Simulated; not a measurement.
# Y2BaNiO5, a composed functional: a self-consistent calculation at fixed positions

Program: an electronic-structure code (development build), plane waves with its own PAW datasets. The cell is disordered. It was generated, and needn't be a real material.

## Input

Lengths are in Å, energies in eV and positions fractional. Keys for the starting density, mixing and convergence are left out.

```yaml
crystal:
  lattice:
    - [5.889077, 0.419238, -0.282085]
    - [-0.290393, 4.110594, 0.099876]
    - [0.790278, 0.567994, 5.452705]
  atoms:
    - { symbol: "Y", position: [0.612376, 0.505038, 0.125106] }
    - { symbol: "Y", position: [0.430905, 0.120044, 0.63383] }
    - { symbol: Ba, position: [0.147391, 0.946552, 0.179782] }
    - { symbol: Ni, position: [0.746237, 0.614851, 0.630725] }
    - { symbol: O, position: [0.720337, 0.976719, 0.307418] }
    - { symbol: O, position: [0.08005, 0.710198, 0.629348] }
    - { symbol: O, position: [0.985085, 0.027995, 0.766689] }
    - { symbol: O, position: [0.257918, 0.595522, 0.835556] }
    - { symbol: O, position: [0.943335, 0.258646, 0.509398] }
kpoints:
  mp_grid: { grid: [3, 5, 4], shift: [0.0, 0.0, 0.5] }
magnetization:
  spin_polarized: false
scf:
  occupations: { method: fermi_dirac }
  lower_state_search: "off"
hamiltonian:
  pseudopotentials: { kind: paw }
  xc: { exchange: rpw86, correlation: lyp }
basis:
  ecutwfc: 420
```

## Result

- Free energy: -22502.2248 eV per cell, -2500.2472 eV per atom (its zero depends on the PAW datasets)
- Energy extrapolated to zero smearing: -22502.1028 eV per cell
- Valence electrons: 80
- k-points at the start of the run: 30
- Spin: not polarised

Electrons near each atom are the smooth valence density's integral over a sphere (radii in Å: Y 1.40, Ba 1.40, Ni 1.38, O 0.95). The spheres may overlap, only waves up to 11 Å⁻¹ are summed, and the values aren't ionic charges.

| Atom | Electrons |
|---|---|
| Y 1 | 8.95 |
| Y 2 | 8.93 |
| Ba 3 | 7.55 |
| Ni 4 | 17.79 |
| O 5 | 5.64 |
| O 6 | 5.57 |
| O 7 | 5.51 |
| O 8 | 5.60 |
| O 9 | 5.54 |

Long-wave Fourier components of the smooth valence density, as its integral over the cell times exp(-iG·r), in electrons:

| h k l | d, Å | Re | Im |
|---|---|---|---|
| 1 0 0 | 5.879 | 3.67 | 12.5 |
| 0 0 1 | 5.472 | -15.7 | 15.4 |
| 1 0 1 | 4.229 | -4.32 | -6.82 |
| 0 1 0 | 4.094 | -4.07 | 9.81 |
| 1 0 -1 | 3.814 | -5.48 | -16.3 |
| 0 1 1 | 3.479 | -6.60 | -8.61 |
| 1 -1 0 | 3.380 | 10.4 | -12.6 |
| 1 1 0 | 3.340 | 1.58 | -7.46 |
| 0 1 -1 | 3.109 | 6.48 | 7.55 |
| 1 1 1 | 3.068 | 14.6 | -2.60 |
| 2 0 0 | 2.940 | -9.07 | -6.42 |
| 1 -1 -1 | 2.924 | -6.09 | 3.41 |
| 1 -1 1 | 2.829 | 8.75 | 6.74 |
| 0 0 2 | 2.736 | -8.56 | -21.4 |

This state isn't known to be the ground state.
